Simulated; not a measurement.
# MgRh6As3, PBE with spin-orbit coupling: a self-consistent calculation at fixed positions

Program: an electronic-structure code (development build), plane waves with its own PAW datasets. The cell is a crystal's, with a point defect. It was generated, and needn't be a real material.

## Input

Lengths are in Å, energies in eV and positions fractional. Keys for the starting density, mixing and convergence are left out.

```yaml
crystal:
  lattice:
    - [3.57899, 6.212644, 0.011806]
    - [-3.599253, 6.224343, -0.003968]
    - [0.007836, 0.002248, 3.528901]
  atoms:
    - { symbol: Mg, position: [0.002209, 0.002472, 0.008363] }
    - { symbol: Rh, position: [0.541155, 0.934484, 0.011198] }
    - { symbol: Rh, position: [0.936625, 0.532192, 0.008516] }
    - { symbol: Rh, position: [0.526792, 0.53618, 0.980942] }
    - { symbol: Rh, position: [0.195333, 0.619871, 0.501893] }
    - { symbol: Rh, position: [0.620521, 0.189323, 0.481147] }
    - { symbol: Rh, position: [0.197954, 0.199904, 0.499943] }
    - { symbol: As, position: [0.341079, 0.324448, 0.009978] }
    - { symbol: As, position: [0.812387, 0.373973, 0.508684] }
    - { symbol: As, position: [0.372266, 0.81219, 0.515663] }
kpoints:
  mp_grid: { grid: [3, 3, 5], shift: [0.5, 0.5, 0.5] }
magnetization:
  noncollinear: true
  spin_orbit: true
scf:
  occupations: { method: fermi_dirac }
hamiltonian:
  pseudopotentials: { kind: paw_fr }
  xc: pbe
basis:
  ecutwfc: 420
```

## Result

- Free energy: -54923.2762 eV per cell, -5492.3276 eV per atom (its zero depends on the PAW datasets)
- Energy extrapolated to zero smearing: -54923.1655 eV per cell
- Valence electrons: 157
- k-points at the start of the run: 23
- Spin: spinor wavefunctions, with every site's spin moment under 0.01 μB

Electrons near each atom are the smooth valence density's integral over a sphere (radii in Å: Mg 1.40, Rh 1.40, As 1.40). The spheres may overlap, only waves up to 11 Å⁻¹ are summed, and the values aren't ionic charges.

| Atom | Electrons |
|---|---|
| Mg 1 | 8.88 |
| Rh 2 | 16.29 |
| Rh 3 | 16.28 |
| Rh 4 | 16.62 |
| Rh 5 | 16.43 |
| Rh 6 | 16.46 |
| Rh 7 | 16.62 |
| As 8 | 14.85 |
| As 9 | 14.62 |
| As 10 | 14.66 |

Long-wave Fourier components of the smooth valence density, as its integral over the cell times exp(-iG·r), in electrons:

| h k l | d, Å | Re | Im |
|---|---|---|---|
| 0 1 0 | 6.226 | -17.8 | -14.8 |
| 1 1 0 | 6.218 | -3.64 | -5.50 |
| 1 0 0 | 6.208 | -19.1 | -14.5 |
| 1 2 0 | 3.595 | 2.38 | 7.50 |
| 1 -1 0 | 3.589 | -19.1 | 0.77 |
| 2 1 0 | 3.585 | 2.09 | 2.49 |
| 0 0 1 | 3.529 | -3.60 | -0.76 |
| 0 2 0 | 3.113 | 4.98 | -0.71 |
| 2 2 0 | 3.109 | 4.02 | 1.82 |
| 2 0 0 | 3.104 | 6.31 | 0.72 |
| 0 1 -1 | 3.074 | -2.62 | 12.7 |
| 1 0 1 | 3.074 | -4.84 | 10.6 |
| 1 1 1 | 3.071 | -13.8 | 8.29 |
| 1 1 -1 | 3.067 | -20.4 | 2.92 |

This state isn't known to be the ground state.
